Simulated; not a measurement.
# Si8Os6Sc2, a composed functional: a self-consistent calculation at fixed positions

Program: an electronic-structure code (development build), plane waves with its own PAW datasets. The cell is a known structure type with other elements put in, at an estimated volume. It was generated, and needn't be a real material.

## Input

Lengths are in Å, energies in eV and positions fractional. Keys for the starting density, mixing and convergence are left out.

```yaml
crystal:
  lattice:
    - [3.346639, 0.0, 0.0]
    - [1.67332, -6.690896, 0.0]
    - [0.0, 0.0, -11.13807]
  atoms:
    - { symbol: Si, position: [0.646, 0.708, 0.75] }
    - { symbol: Si, position: [0.354, 0.292, 0.25] }
    - { symbol: Os, position: [0.2014, 0.5972, 0.3918] }
    - { symbol: Os, position: [0.7986, 0.4028, 0.8918] }
    - { symbol: Os, position: [0.7986, 0.4028, 0.6082] }
    - { symbol: Os, position: [0.2014, 0.5972, 0.1082] }
    - { symbol: Si, position: [0.368, 0.264, 0.75] }
    - { symbol: Si, position: [0.632, 0.736, 0.25] }
    - { symbol: Sc, position: [0.5, 0.0, 0.0] }
    - { symbol: Sc, position: [0.5, 0.0, 0.5] }
    - { symbol: Si, position: [0.153, 0.694, 0.892] }
    - { symbol: Si, position: [0.847, 0.306, 0.392] }
    - { symbol: Si, position: [0.847, 0.306, 0.108] }
    - { symbol: Si, position: [0.153, 0.694, 0.608] }
    - { symbol: Os, position: [0.0106, 0.9788, 0.75] }
    - { symbol: Os, position: [0.9894, 0.0212, 0.25] }
kpoints:
  mp_grid: { grid: [6, 3, 2], shift: [0.0, 0.0, 0.0] }
magnetization:
  spin_polarized: false
scf:
  occupations: { method: fermi_dirac }
  lower_state_search: "off"
hamiltonian:
  pseudopotentials: { kind: paw }
  xc: { exchange: b88, correlation: lda }
basis:
  ecutwfc: 420
```

## Result

- Free energy: -78617.8872 eV per cell, -4913.6180 eV per atom (its zero depends on the PAW datasets)
- Energy extrapolated to zero smearing: -78617.6033 eV per cell
- Valence electrons: 150
- k-points at the start of the run: 20
- Spin: not polarised

Electrons near each atom are the smooth valence density's integral over a sphere (radii in Å: Si 1.40, Os 1.40, Sc 1.40). The spheres may overlap, only waves up to 11 Å⁻¹ are summed, and the values aren't ionic charges.

| Atom | Electrons |
|---|---|
| Si 1 | 4.33 |
| Si 2 | 4.33 |
| Os 3 | 14.98 |
| Os 4 | 14.98 |
| Os 5 | 14.98 |
| Os 6 | 14.98 |
| Si 7 | 3.91 |
| Si 8 | 3.91 |
| Sc 9 | 9.46 |
| Sc 10 | 9.46 |
| Si 11 | 4.02 |
| Si 12 | 4.02 |
| Si 13 | 4.02 |
| Si 14 | 4.02 |
| Os 15 | 15.08 |
| Os 16 | 15.08 |

Long-wave Fourier components of the smooth valence density, as its integral over the cell times exp(-iG·r), in electrons:

| h k l | d, Å | Re | Im |
|---|---|---|---|
| 0 1 0 | 6.691 | -5.63 | 0.00 |
| 0 1 1 | 5.736 | 9.49 | 0.00 |
| 0 1 -1 | 5.736 | -9.49 | 0.00 |
| 0 0 2 | 5.569 | -6.27 | 0.00 |
| 0 1 2 | 4.280 | -15.1 | 0.00 |
| 0 1 -2 | 4.280 | -15.1 | 0.00 |
| 0 2 0 | 3.345 | 37.4 | 0.00 |
| 1 0 0 | 3.247 | 17.9 | 0.00 |
| 1 1 0 | 3.247 | 17.9 | 0.00 |
| 0 1 3 | 3.246 | 18.3 | 0.00 |
| 0 1 -3 | 3.246 | -18.3 | 0.00 |
| 0 2 1 | 3.204 | -25.3 | 0.00 |
| 0 2 -1 | 3.204 | 25.3 | 0.00 |
| 1 0 1 | 3.117 | -19.1 | 0.00 |

This state isn't known to be the ground state.
